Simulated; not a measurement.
# HgN2Cl2Cu3SbSe4, a composed functional: a self-consistent calculation at fixed positions

Program: an electronic-structure code (development build), plane waves with its own PAW datasets. The cell is a stack of two films. It was generated, and needn't be a real material.

## Input

Lengths are in Å, energies in eV and positions fractional. Keys for the starting density, mixing and convergence are left out.

```yaml
crystal:
  lattice:
    - [5.834054, 0.038074, 0.006181]
    - [-0.038074, -5.827351, 0.069246]
    - [0.010833, -0.121352, 10.288936]
  atoms:
    - { symbol: Hg, position: [0.035585, 0.577707, 0.105915] }
    - { symbol: "N", position: [0.770417, 0.828785, 0.096985] }
    - { symbol: "N", position: [0.26538, 0.332382, 0.101708] }
    - { symbol: Cl, position: [0.258109, 0.836868, 0.306747] }
    - { symbol: Cl, position: [0.77273, 0.330105, 0.303541] }
    - { symbol: Cu, position: [0.101999, 0.714865, 0.516296] }
    - { symbol: Sb, position: [0.596627, 0.219132, 0.513695] }
    - { symbol: Se, position: [0.343752, 0.969294, 0.662827] }
    - { symbol: Se, position: [0.855357, 0.986841, 0.91942] }
    - { symbol: Se, position: [0.866117, 0.473383, 0.659358] }
    - { symbol: Se, position: [0.372769, 0.441148, 0.927379] }
    - { symbol: Cu, position: [0.096896, 0.223151, 0.788931] }
    - { symbol: Cu, position: [0.608993, 0.707936, 0.787108] }
kpoints:
  mp_grid: { grid: [3, 3, 2], shift: [0.0, 0.0, 0.0] }
magnetization:
  spin_polarized: false
scf:
  occupations: { method: fermi_dirac }
  lower_state_search: "off"
hamiltonian:
  pseudopotentials: { kind: paw }
  xc: { exchange: b88, correlation: none }
basis:
  ecutwfc: 420
```

## Result

- Free energy: -64562.1474 eV per cell, -4966.3190 eV per atom (its zero depends on the PAW datasets)
- Energy extrapolated to zero smearing: -64561.9731 eV per cell
- Valence electrons: 180
- k-points at the start of the run: 10
- Spin: not polarised

Electrons near each atom are the smooth valence density's integral over a sphere (radii in Å: Hg 1.40, N 1.02, Cl 1.28, Cu 1.40, Sb 1.40, Se 1.40). The spheres may overlap, only waves up to 11 Å⁻¹ are summed, and the values aren't ionic charges.

| Atom | Electrons |
|---|---|
| Hg 1 | 18.73 |
| N 2 | 4.40 |
| N 3 | 4.56 |
| Cl 4 | 6.12 |
| Cl 5 | 6.15 |
| Cu 6 | 18.22 |
| Sb 7 | 12.96 |
| Se 8 | 15.07 |
| Se 9 | 14.92 |
| Se 10 | 15.08 |
| Se 11 | 14.99 |
| Cu 12 | 18.53 |
| Cu 13 | 18.37 |

Long-wave Fourier components of the smooth valence density, as its integral over the cell times exp(-iG·r), in electrons:

| h k l | d, Å | Re | Im |
|---|---|---|---|
| 0 0 1 | 10.287 | 5.63 | 49.2 |
| 1 0 0 | 5.834 | 22.4 | -6.40 |
| 0 1 0 | 5.826 | -17.2 | 8.86 |
| 0 0 2 | 5.143 | -0.31 | -9.39 |
| 0 1 1 | 5.122 | -4.26 | 5.68 |
| 1 0 1 | 5.080 | 4.17 | -6.19 |
| 1 0 -1 | 5.069 | 9.73 | 10.0 |
| 0 1 -1 | 5.019 | -15.2 | -10.9 |
| 1 -1 0 | 4.149 | -10.6 | -4.52 |
| 1 1 0 | 4.096 | -12.6 | 3.75 |
| 0 1 2 | 3.902 | 7.15 | 19.1 |
| 1 -1 -1 | 3.869 | 65.0 | 17.3 |
| 1 0 2 | 3.862 | -1.11 | -20.4 |
| 1 0 -2 | 3.853 | 11.5 | 11.5 |

This state isn't known to be the ground state.
